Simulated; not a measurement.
# ScS, PBE: a self-consistent calculation at fixed positions

Program: an electronic-structure code (development build), plane waves with its own PAW datasets. The cell matches entry 1539525 of the Crystallography Open Database, at 1.036 times its volume per atom.

## Input

Lengths are in Å, energies in eV and positions fractional. Keys for the starting density, mixing and convergence are left out.

```yaml
crystal:
  lattice:
    - [0.0, 2.613219, 2.613219]
    - [2.613219, 0.0, 2.613219]
    - [2.613219, 2.613219, 0.0]
  atoms:
    - { symbol: Sc, position: [0.5, 0.5, 0.5] }
    - { symbol: S, position: [0.0, 0.0, 0.0] }
kpoints:
  mp_grid: { grid: [6, 6, 6], shift: [0.0, 0.0, 0.0] }
magnetization:
  spin_polarized: false
scf:
  occupations: { method: fermi_dirac }
  lower_state_search: "off"
hamiltonian:
  pseudopotentials: { kind: paw }
  xc: pbe
basis:
  ecutwfc: 420
```

## Result

- Free energy: -3041.6754 eV per cell, -1520.8377 eV per atom (its zero depends on the PAW datasets)
- Energy extrapolated to zero smearing: -3041.6603 eV per cell
- Valence electrons: 17
- k-points at the start of the run: 16
- Spin: not polarised

Electrons near each atom are the smooth valence density's integral over a sphere (radii in Å: Sc 1.40, S 1.32). The spheres may overlap, only waves up to 11 Å⁻¹ are summed, and the values aren't ionic charges.

| Atom | Electrons |
|---|---|
| Sc 1 | 9.66 |
| S 2 | 5.54 |

Long-wave Fourier components of the smooth valence density, as its integral over the cell times exp(-iG·r), in electrons:

| h k l | d, Å | Re | Im |
|---|---|---|---|
| 0 0 1 | 3.018 | -3.68 | 0.00 |
| 0 1 0 | 3.018 | -3.68 | 0.00 |
| 1 0 0 | 3.018 | -3.68 | 0.00 |
| 1 1 1 | 3.018 | -3.68 | 0.00 |
| 0 1 1 | 2.613 | 7.58 | 0.00 |
| 1 0 1 | 2.613 | 7.58 | 0.00 |
| 1 1 0 | 2.613 | 7.58 | 0.00 |
| 0 1 -1 | 1.848 | 4.15 | 0.00 |
| 1 0 -1 | 1.848 | 4.15 | 0.00 |
| 1 1 2 | 1.848 | 4.15 | 0.00 |
| 1 2 1 | 1.848 | 4.15 | 0.00 |
| 1 -1 0 | 1.848 | 4.15 | 0.00 |
| 2 1 1 | 1.848 | 4.15 | 0.00 |
| 0 1 2 | 1.576 | -2.66 | 0.00 |

This state isn't known to be the ground state.
